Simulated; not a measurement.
# Sm2Ga2As4Ca2H2Br2, r2SCAN: a self-consistent calculation at fixed positions

Program: an electronic-structure code (development build), plane waves with its own PAW datasets. The cell is a stack of two films. It was generated, and needn't be a real material.

## Input

Lengths are in Å, energies in eV and positions fractional. Keys for the starting density, mixing and convergence are left out.

```yaml
crystal:
  lattice:
    - [4.014047, 0.000413, 0.000349]
    - [1.019704, -8.750769, 0.000328]
    - [0.000797, -0.000251, 9.178442]
  atoms:
    - { symbol: Sm, position: [0.801677, 0.854952, 0.481565] }
    - { symbol: Sm, position: [0.539418, 0.412533, 0.200023] }
    - { symbol: Ga, position: [0.523023, 0.129473, 0.058286] }
    - { symbol: Ga, position: [0.833391, 0.135867, 0.324961] }
    - { symbol: As, position: [0.071334, 0.318745, 0.480773] }
    - { symbol: As, position: [0.251637, 0.94751, 0.211314] }
    - { symbol: As, position: [0.422677, 0.633434, 0.485457] }
    - { symbol: As, position: [0.917217, 0.649001, 0.196066] }
    - { symbol: Ca, position: [0.156925, 0.910989, 0.857073] }
    - { symbol: Ca, position: [0.62998, 0.616859, 0.68566] }
    - { symbol: H, position: [0.136705, 0.767264, 0.67605] }
    - { symbol: H, position: [0.626119, 0.77056, 0.850003] }
    - { symbol: Br, position: [0.138055, 0.454316, 0.848466] }
    - { symbol: Br, position: [0.630295, 0.069084, 0.681039] }
kpoints:
  mp_grid: { grid: [5, 2, 2], shift: [0.0, 0.5, 0.0] }
magnetization:
  spin_polarized: false
scf:
  occupations: { method: methfessel_paxton, width: 0.1925 }
hamiltonian:
  pseudopotentials: { kind: paw }
  xc: r2scan
basis:
  ecutwfc: 500
```

## Result

- Free energy: -52808.9868 eV per cell, -3772.0705 eV per atom (its zero depends on the PAW datasets)
- Energy extrapolated to zero smearing: -52808.9975 eV per cell
- Valence electrons: 154
- k-points at the start of the run: 10
- Spin: not polarised

Electrons near each atom are the smooth valence density's integral over a sphere (radii in Å: Sm 1.40, Ga 1.40, As 1.40, Ca 1.40, H 0.66, Br 1.40). The spheres may overlap, only waves up to 11 Å⁻¹ are summed, and the values aren't ionic charges.

| Atom | Electrons |
|---|---|
| Sm 1 | 13.88 |
| Sm 2 | 13.73 |
| Ga 3 | 11.92 |
| Ga 4 | 12.18 |
| As 5 | 13.81 |
| As 6 | 14.01 |
| As 7 | 14.56 |
| As 8 | 13.87 |
| Ca 9 | 8.46 |
| Ca 10 | 9.17 |
| H 11 | 0.69 |
| H 12 | 0.68 |
| Br 13 | 6.11 |
| Br 14 | 6.20 |

Long-wave Fourier components of the smooth valence density, as its integral over the cell times exp(-iG·r), in electrons:

| h k l | d, Å | Re | Im |
|---|---|---|---|
| 0 0 1 | 9.178 | -21.1 | -33.2 |
| 0 1 0 | 8.751 | 3.33 | 7.84 |
| 0 1 1 | 6.334 | -0.35 | -12.0 |
| 0 1 -1 | 6.333 | 18.1 | -6.09 |
| 0 0 2 | 4.589 | -5.25 | -8.01 |
| 0 2 0 | 4.375 | 5.88 | -8.43 |
| 0 1 2 | 4.064 | 3.45 | 3.11 |
| 0 1 -2 | 4.064 | -4.84 | -10.4 |
| 1 0 0 | 3.987 | -3.14 | 6.25 |
| 0 2 1 | 3.950 | 12.6 | -3.07 |
| 0 2 -1 | 3.950 | 20.5 | -1.65 |
| 1 1 0 | 3.798 | 4.78 | 1.13 |
| 1 0 1 | 3.657 | -4.06 | -12.7 |
| 1 0 -1 | 3.657 | -13.5 | -6.70 |

This state isn't known to be the ground state.
